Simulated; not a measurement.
# I4Hg2AgNi, a composed functional: a self-consistent calculation at fixed positions

Program: an electronic-structure code (development build), plane waves with its own PAW datasets. The cell is a crystal's, with a point defect. It was generated, and needn't be a real material.

## Input

Lengths are in Å, energies in eV and positions fractional. Keys for the starting density, mixing and convergence are left out.

```yaml
crystal:
  lattice:
    - [-3.941741, 4.132902, 3.825579]
    - [3.850582, -4.093505, 3.683432]
    - [3.936215, 4.087979, -3.782684]
  atoms:
    - { symbol: I, position: [0.712021, 0.186346, 0.870696] }
    - { symbol: I, position: [0.18756, 0.31286, 0.516515] }
    - { symbol: I, position: [0.356755, 0.833292, 0.190028] }
    - { symbol: I, position: [0.835802, 0.66518, 0.506612] }
    - { symbol: Hg, position: [0.235599, 0.270604, 0.990289] }
    - { symbol: Hg, position: [0.774261, 0.762232, 0.994933] }
    - { symbol: Ag, position: [0.220728, 0.717194, 0.488223] }
    - { symbol: Ni, position: [0.754455, 0.247355, 0.505051] }
kpoints:
  mp_grid: { grid: [3, 4, 3], shift: [0.0, 0.5, 0.0] }
magnetization:
  spin_polarized: false
scf:
  occupations: { method: methfessel_paxton, width: 0.0107 }
  lower_state_search: "off"
hamiltonian:
  pseudopotentials: { kind: paw }
  xc: { exchange: { rpw86: 0.72, pbe: 0.28 }, correlation: lyp }
total_charge: -1
basis:
  ecutwfc: 420
```

## Result

- Free energy: -71371.9941 eV per cell, -8921.4993 eV per atom (its zero depends on the PAW datasets)
- Energy extrapolated to zero smearing: -71371.9940 eV per cell
- Valence electrons: 146
- k-points at the start of the run: 18
- Spin: not polarised

Electrons near each atom are the smooth valence density's integral over a sphere (radii in Å: I 1.40, Hg 1.40, Ag 1.40, Ni 1.38). The spheres may overlap, only waves up to 11 Å⁻¹ are summed, and the values aren't ionic charges.

| Atom | Electrons |
|---|---|
| I 1 | 15.14 |
| I 2 | 15.16 |
| I 3 | 15.20 |
| I 4 | 15.21 |
| Hg 5 | 18.56 |
| Hg 6 | 18.56 |
| Ag 7 | 18.17 |
| Ni 8 | 17.35 |

Long-wave Fourier components of the smooth valence density, as its integral over the cell times exp(-iG·r), in electrons:

| h k l | d, Å | Re | Im |
|---|---|---|---|
| 1 -1 0 | 5.656 | -10.4 | 5.52 |
| 0 0 1 | 5.649 | -12.0 | 0.04 |
| 1 0 0 | 5.572 | 8.19 | 1.69 |
| 0 1 -1 | 5.515 | -2.72 | -0.08 |
| 1 0 -1 | 5.472 | 3.15 | -0.50 |
| 0 1 0 | 5.338 | -4.03 | -1.74 |
| 1 -1 1 | 4.110 | 32.3 | 11.1 |
| 1 -1 -1 | 3.893 | 32.4 | -0.35 |
| 1 1 -1 | 3.753 | -9.79 | -0.03 |
| 2 -1 0 | 3.300 | 33.8 | -8.63 |
| 0 1 -2 | 3.273 | -30.0 | -9.10 |
| 1 0 1 | 3.267 | -29.5 | 8.76 |
| 1 -2 1 | 3.246 | 25.3 | -9.26 |
| 2 -1 -1 | 3.220 | -23.8 | 5.83 |

This state isn't known to be the ground state.
